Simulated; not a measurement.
# I2, PBE: a self-consistent calculation at fixed positions

Program: an electronic-structure code (development build), plane waves with its own PAW datasets. The cell is a known structure type with other elements put in, then strained and with its atoms displaced. It was generated, and needn't be a real material.

## Input

Lengths are in Å, energies in eV and positions fractional. Keys for the starting density, mixing and convergence are left out.

```yaml
crystal:
  lattice:
    - [2.077105, 3.650411, 0.014138]
    - [-2.087701, 3.656529, -0.036545]
    - [0.08051, -0.02055, 6.762086]
  atoms:
    - { symbol: I, position: [0.266152, 0.367393, 0.234083] }
    - { symbol: I, position: [0.63905, 0.731663, 0.736928] }
kpoints:
  mp_grid: { grid: [5, 5, 3], shift: [0.5, 0.5, 0.5] }
magnetization:
  spin_polarized: false
scf:
  occupations: { method: fermi_dirac }
  lower_state_search: "off"
hamiltonian:
  pseudopotentials: { kind: paw }
  xc: pbe
basis:
  ecutwfc: 420
```

## Result

- Free energy: -15024.4725 eV per cell, -7512.2362 eV per atom (its zero depends on the PAW datasets)
- Energy extrapolated to zero smearing: -15024.3612 eV per cell
- Valence electrons: 34
- k-points at the start of the run: 38
- Spin: not polarised

Electrons near each atom are the smooth valence density's integral over a sphere (radii in Å: I 1.40). The spheres may overlap, only waves up to 11 Å⁻¹ are summed, and the values aren't ionic charges.

| Atom | Electrons |
|---|---|
| I 1 | 14.85 |
| I 2 | 14.85 |

Long-wave Fourier components of the smooth valence density, as its integral over the cell times exp(-iG·r), in electrons:

| h k l | d, Å | Re | Im |
|---|---|---|---|
| 0 0 1 | 6.761 | 0.27 | 0.02 |
| 1 1 0 | 3.653 | -15.8 | 0.21 |
| 0 1 0 | 3.622 | -9.11 | 2.93 |
| 1 0 0 | 3.613 | -8.58 | -2.63 |
| 0 0 2 | 3.380 | -21.7 | -4.00 |
| 0 1 -1 | 3.225 | 17.8 | -7.55 |
| 1 1 -1 | 3.222 | -15.7 | 1.64 |
| 1 0 1 | 3.211 | -18.1 | -7.44 |
| 1 1 1 | 3.206 | 15.4 | 1.20 |
| 1 0 -1 | 3.163 | 18.9 | 3.95 |
| 0 1 1 | 3.161 | -18.7 | 4.19 |
| 0 1 -2 | 2.501 | 6.39 | -3.44 |
| 1 0 2 | 2.491 | 5.56 | 2.89 |
| 1 1 -2 | 2.489 | 10.9 | -2.17 |

This state isn't known to be the ground state.
